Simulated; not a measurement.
# Ge8W4, r2SCAN: a self-consistent calculation at fixed positions

Program: an electronic-structure code (development build), plane waves with its own PAW datasets. The cell is strained, with displaced atoms. It was generated, and needn't be a real material.

## Input

Lengths are in Å, energies in eV and positions fractional. Keys for the starting density, mixing and convergence are left out.

```yaml
crystal:
  lattice:
    - [-0.045156, 6.711646, -0.103787]
    - [6.868429, -0.045156, 0.10513]
    - [1.640967, 1.730645, -4.041161]
  atoms:
    - { symbol: Ge, position: [0.186642, 0.182843, 0.264533] }
    - { symbol: Ge, position: [0.199673, 0.692247, 0.228304] }
    - { symbol: Ge, position: [0.61617, 0.170706, 0.38025] }
    - { symbol: Ge, position: [0.671841, 0.655067, 0.416514] }
    - { symbol: Ge, position: [0.311858, 0.333174, 0.644503] }
    - { symbol: Ge, position: [0.312395, 0.804421, 0.645087] }
    - { symbol: Ge, position: [0.838444, 0.356445, 0.684654] }
    - { symbol: Ge, position: [0.839859, 0.802403, 0.725624] }
    - { symbol: W, position: [0.985804, 0.946807, 0.994101] }
    - { symbol: W, position: [0.99817, 0.472904, 0.979358] }
    - { symbol: W, position: [0.491913, 0.042563, 0.991767] }
    - { symbol: W, position: [0.460776, 0.493951, 0.015242] }
kpoints:
  mp_grid: { grid: [3, 3, 5], shift: [0.5, 0.5, 0.0] }
magnetization:
  spin_polarized: false
scf:
  occupations: { method: cold, width: 0.0812 }
  lower_state_search: "off"
hamiltonian:
  pseudopotentials: { kind: paw }
  xc: r2scan
basis:
  ecutwfc: 500
```

## Result

- Free energy: -76005.9138 eV per cell, -6333.8261 eV per atom (its zero depends on the PAW datasets)
- Energy extrapolated to zero smearing: -76005.9139 eV per cell
- Valence electrons: 168
- k-points at the start of the run: 23
- Spin: not polarised

Electrons near each atom are the smooth valence density's integral over a sphere (radii in Å: Ge 1.40, W 1.40). The spheres may overlap, only waves up to 11 Å⁻¹ are summed, and the values aren't ionic charges.

| Atom | Electrons |
|---|---|
| Ge 1 | 13.53 |
| Ge 2 | 13.54 |
| Ge 3 | 13.23 |
| Ge 4 | 13.33 |
| Ge 5 | 13.48 |
| Ge 6 | 13.40 |
| Ge 7 | 13.33 |
| Ge 8 | 13.39 |
| W 9 | 12.59 |
| W 10 | 12.65 |
| W 11 | 12.62 |
| W 12 | 12.80 |

Long-wave Fourier components of the smooth valence density, as its integral over the cell times exp(-iG·r), in electrons:

| h k l | d, Å | Re | Im |
|---|---|---|---|
| 0 1 0 | 6.390 | -7.11 | 0.88 |
| 1 0 0 | 6.129 | -2.36 | -8.34 |
| 1 -1 0 | 4.829 | 0.40 | -8.94 |
| 1 0 1 | 4.264 | 0.10 | -1.72 |
| 0 1 1 | 4.175 | -1.55 | -3.36 |
| 1 1 1 | 4.107 | 3.86 | 6.74 |
| 1 1 0 | 4.105 | -4.15 | 6.60 |
| 0 0 1 | 4.039 | 1.30 | 4.68 |
| 0 2 0 | 3.195 | -18.0 | 3.18 |
| 1 -1 1 | 3.167 | -1.86 | 1.47 |
| 2 0 1 | 3.132 | -7.14 | 5.34 |
| 0 2 1 | 3.124 | -6.93 | 4.38 |
| 2 0 0 | 3.064 | -12.4 | 6.70 |
| 1 -2 0 | 3.041 | -0.97 | -11.1 |

This state isn't known to be the ground state.
